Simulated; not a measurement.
# Au2DySi2, r2SCAN +U: a self-consistent calculation at fixed positions

Program: an electronic-structure code (development build), plane waves with its own PAW datasets. The cell is a known structure type with other elements put in, at an estimated volume. It was generated, and needn't be a real material.

## Input

Lengths are in Å, energies in eV and positions fractional. Keys for the starting density, mixing and convergence are left out.

```yaml
crystal:
  lattice:
    - [0.0, 4.308268, 0.0]
    - [4.308268, 0.0, 0.0]
    - [2.154134, 2.154134, -5.162003]
  atoms:
    - { symbol: Au, position: [0.75, 0.25, 0.5] }
    - { symbol: Au, position: [0.25, 0.75, 0.5] }
    - { symbol: Dy, position: [0.0, 0.0, 0.0] }
    - { symbol: Si, position: [0.39, 0.39, 0.22] }
    - { symbol: Si, position: [0.61, 0.61, 0.78] }
kpoints:
  mp_grid: { grid: [5, 5, 4], shift: [0.0, 0.0, 0.0] }
magnetization:
  spin_polarized: false
scf:
  occupations: { method: fermi_dirac }
hamiltonian:
  pseudopotentials: { kind: paw }
  xc: r2scan
  hubbard:
    projectors: all-electron-ortho-atomic
    sites: [{ species: Dy, l: f, u_eff: 6.33 }]
basis:
  ecutwfc: 500
```

## Result

- Free energy: -38220.2197 eV per cell, -7644.0439 eV per atom (its zero depends on the PAW datasets)
- Energy extrapolated to zero smearing: -38220.1925 eV per cell
- Valence electrons: 66
- k-points at the start of the run: 33
- Spin: not polarised

Electrons near each atom are the smooth valence density's integral over a sphere (radii in Å: Au 1.40, Dy 1.40, Si 1.40). The spheres may overlap, only waves up to 11 Å⁻¹ are summed, and the values aren't ionic charges.

| Atom | Electrons |
|---|---|
| Au 1 | 18.00 |
| Au 2 | 18.00 |
| Dy 3 | 17.91 |
| Si 4 | 3.53 |
| Si 5 | 3.53 |

Eigenvalues of the Hubbard occupation matrices (for one spin):

- Dy 3 4f: 0.00 0.00 0.97 0.99 0.99 1.00 1.00

Long-wave Fourier components of the smooth valence density, as its integral over the cell times exp(-iG·r), in electrons:

| h k l | d, Å | Re | Im |
|---|---|---|---|
| 0 0 1 | 5.162 | -14.2 | 0.00 |
| 0 1 0 | 3.976 | 12.0 | 0.00 |
| 0 1 1 | 3.976 | 12.0 | 0.00 |
| 1 0 0 | 3.976 | 12.0 | 0.00 |
| 1 0 1 | 3.976 | 12.0 | 0.00 |
| 1 1 1 | 3.046 | -8.71 | 0.00 |
| 1 -1 0 | 3.046 | -8.71 | 0.00 |
| 0 1 2 | 2.689 | 12.4 | 0.00 |
| 0 1 -1 | 2.689 | 12.4 | 0.00 |
| 1 0 2 | 2.689 | 12.4 | 0.00 |
| 1 0 -1 | 2.689 | 12.4 | 0.00 |
| 1 1 0 | 2.624 | 32.3 | 0.00 |
| 1 1 2 | 2.624 | 32.3 | 0.00 |
| 1 -1 1 | 2.624 | 32.3 | 0.00 |

This state isn't known to be the ground state.
